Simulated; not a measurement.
# Pd2F6, PBE: a self-consistent calculation at fixed positions

Program: an electronic-structure code (development build), plane waves with its own PAW datasets. The cell is a known structure type with other elements put in, then strained and with its atoms displaced. It was generated, and needn't be a real material.

## Input

Lengths are in Å, energies in eV and positions fractional. Keys for the starting density, mixing and convergence are left out.

```yaml
crystal:
  lattice:
    - [-0.026264, -2.784192, 4.065208]
    - [2.239339, -1.59838, -4.071853]
    - [3.089206, 1.640126, 4.065681]
  atoms:
    - { symbol: Pd, position: [0.998988, 0.00426, 0.000523] }
    - { symbol: Pd, position: [0.493103, 0.491215, 0.487526] }
    - { symbol: F, position: [0.405487, 0.91783, 0.75013] }
    - { symbol: F, position: [0.08485, 0.244748, 0.750652] }
    - { symbol: F, position: [0.763628, 0.609296, 0.749756] }
    - { symbol: F, position: [0.617938, 0.113281, 0.248615] }
    - { symbol: F, position: [0.906269, 0.755349, 0.237995] }
    - { symbol: F, position: [0.246124, 0.392956, 0.255675] }
kpoints:
  mp_grid: { grid: [5, 5, 4], shift: [0.5, 0.5, 0.0] }
magnetization:
  spin_polarized: false
scf:
  occupations: { method: fermi_dirac }
  lower_state_search: "off"
hamiltonian:
  pseudopotentials: { kind: paw }
  xc: pbe
basis:
  ecutwfc: 420
```

## Result

- Free energy: -18788.4875 eV per cell, -2348.5609 eV per atom (its zero depends on the PAW datasets)
- Energy extrapolated to zero smearing: -18788.4098 eV per cell
- Valence electrons: 78
- k-points at the start of the run: 51
- Spin: not polarised

Electrons near each atom are the smooth valence density's integral over a sphere (radii in Å: Pd 1.40, F 0.96). The spheres may overlap, only waves up to 11 Å⁻¹ are summed, and the values aren't ionic charges.

| Atom | Electrons |
|---|---|
| Pd 1 | 18.03 |
| Pd 2 | 17.72 |
| F 3 | 6.69 |
| F 4 | 6.70 |
| F 5 | 6.72 |
| F 6 | 6.76 |
| F 7 | 6.72 |
| F 8 | 6.78 |

Long-wave Fourier components of the smooth valence density, as the integral over the cell of the density times exp(-iG·r), in electrons:

| h k l | d, Å | Re | Im |
|---|---|---|---|
| 0 0 1 | 4.555 | 0.34 | -1.10 |
| 1 0 0 | 4.088 | 1.43 | 0.48 |
| 1 -1 1 | 4.068 | 0.51 | -1.52 |
| 0 1 0 | 4.040 | 0.85 | -2.01 |
| 0 1 -1 | 3.632 | 28.4 | -0.80 |
| 1 -1 0 | 3.622 | 27.4 | 0.00 |
| 1 0 1 | 3.587 | 27.6 | 2.07 |
| 1 0 -1 | 2.688 | 19.6 | 0.13 |
| 1 -1 2 | 2.663 | 18.2 | 1.82 |
| 0 1 1 | 2.643 | 18.6 | 2.10 |
| 2 -1 1 | 2.463 | 4.14 | 1.74 |
| 1 -2 1 | 2.457 | 5.85 | -0.28 |
| 1 1 0 | 2.454 | 5.25 | 1.32 |
| 0 1 -2 | 2.314 | -1.49 | 1.78 |

This state isn't known to be the ground state.
